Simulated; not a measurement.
# Zn2P2Yb, r2SCANh: a self-consistent calculation at fixed positions

Program: an electronic-structure code (development build), plane waves with its own PAW datasets. The cell is strained, with displaced atoms. It was generated, and needn't be a real material.

## Input

Lengths are in Å, energies in eV and positions fractional. Keys for the starting density, mixing and convergence are left out.

```yaml
crystal:
  lattice:
    - [1.994363, 3.498507, 0.003075]
    - [-2.015458, 3.510686, 0.000509]
    - [0.00429, 0.003458, 6.820042]
  atoms:
    - { symbol: Zn, position: [0.285145, 0.349313, 0.583211] }
    - { symbol: Zn, position: [0.556901, 0.730866, 0.384286] }
    - { symbol: P, position: [0.314479, 0.326747, 0.306061] }
    - { symbol: P, position: [0.607353, 0.683669, 0.783989] }
    - { symbol: Yb, position: [0.971907, 0.027005, 0.048498] }
kpoints:
  mp_grid: { grid: [3, 3, 2], shift: [0, 0, 0] }
magnetization:
  spin_polarized: false
scf:
  occupations: { method: fermi_dirac, width: 0.0147 }
hamiltonian:
  pseudopotentials: { kind: paw }
  xc: r2scanh
basis:
  ecutwfc: 500
```

## Result

The hybrid ran on the mesh above. Its free energy and density were then corrected to a 5×5×3 mesh, by adding the change that an r2SCAN run showed between the two meshes.

- Free energy: -21973.6108 eV per cell, -4394.7222 eV per atom (its zero depends on the PAW datasets)
- Valence electrons: 58
- k-points at the start of the run: 10
- Spin: not polarised

Electrons near each atom are the smooth valence density's integral over a sphere (radii in Å: Zn 1.40, P 1.39, Yb 1.40). The spheres may overlap, only waves up to 11 Å⁻¹ are summed, and the values aren't ionic charges.

| Atom | Electrons |
|---|---|
| Zn 1 | 11.72 |
| Zn 2 | 11.55 |
| P 3 | 5.37 |
| P 4 | 4.49 |
| Yb 5 | 22.08 |

Long-wave Fourier components of the smooth valence density, as the integral over the cell of the density times exp(-iG·r), in electrons:

| h k l | d, Å | Re | Im |
|---|---|---|---|
| 0 0 1 | 6.820 | 2.60 | -8.09 |
| 1 1 0 | 3.505 | 7.55 | -2.39 |
| 0 1 0 | 3.490 | 9.12 | -1.34 |
| 1 0 0 | 3.471 | 4.24 | -3.26 |
| 0 0 2 | 3.410 | 16.0 | -6.46 |
| 1 1 1 | 3.118 | 17.5 | -6.03 |
| 1 1 -1 | 3.116 | 28.3 | 5.63 |
| 0 1 -1 | 3.107 | 16.3 | 4.69 |
| 0 1 1 | 3.106 | 25.9 | -8.72 |
| 1 0 1 | 3.096 | 27.5 | 7.40 |
| 1 0 -1 | 3.092 | 19.2 | 10.0 |
| 1 1 2 | 2.445 | 21.7 | -4.03 |
| 1 1 -2 | 2.443 | -2.11 | 8.65 |
| 0 1 -2 | 2.440 | 23.7 | 1.51 |

This state isn't known to be the ground state.
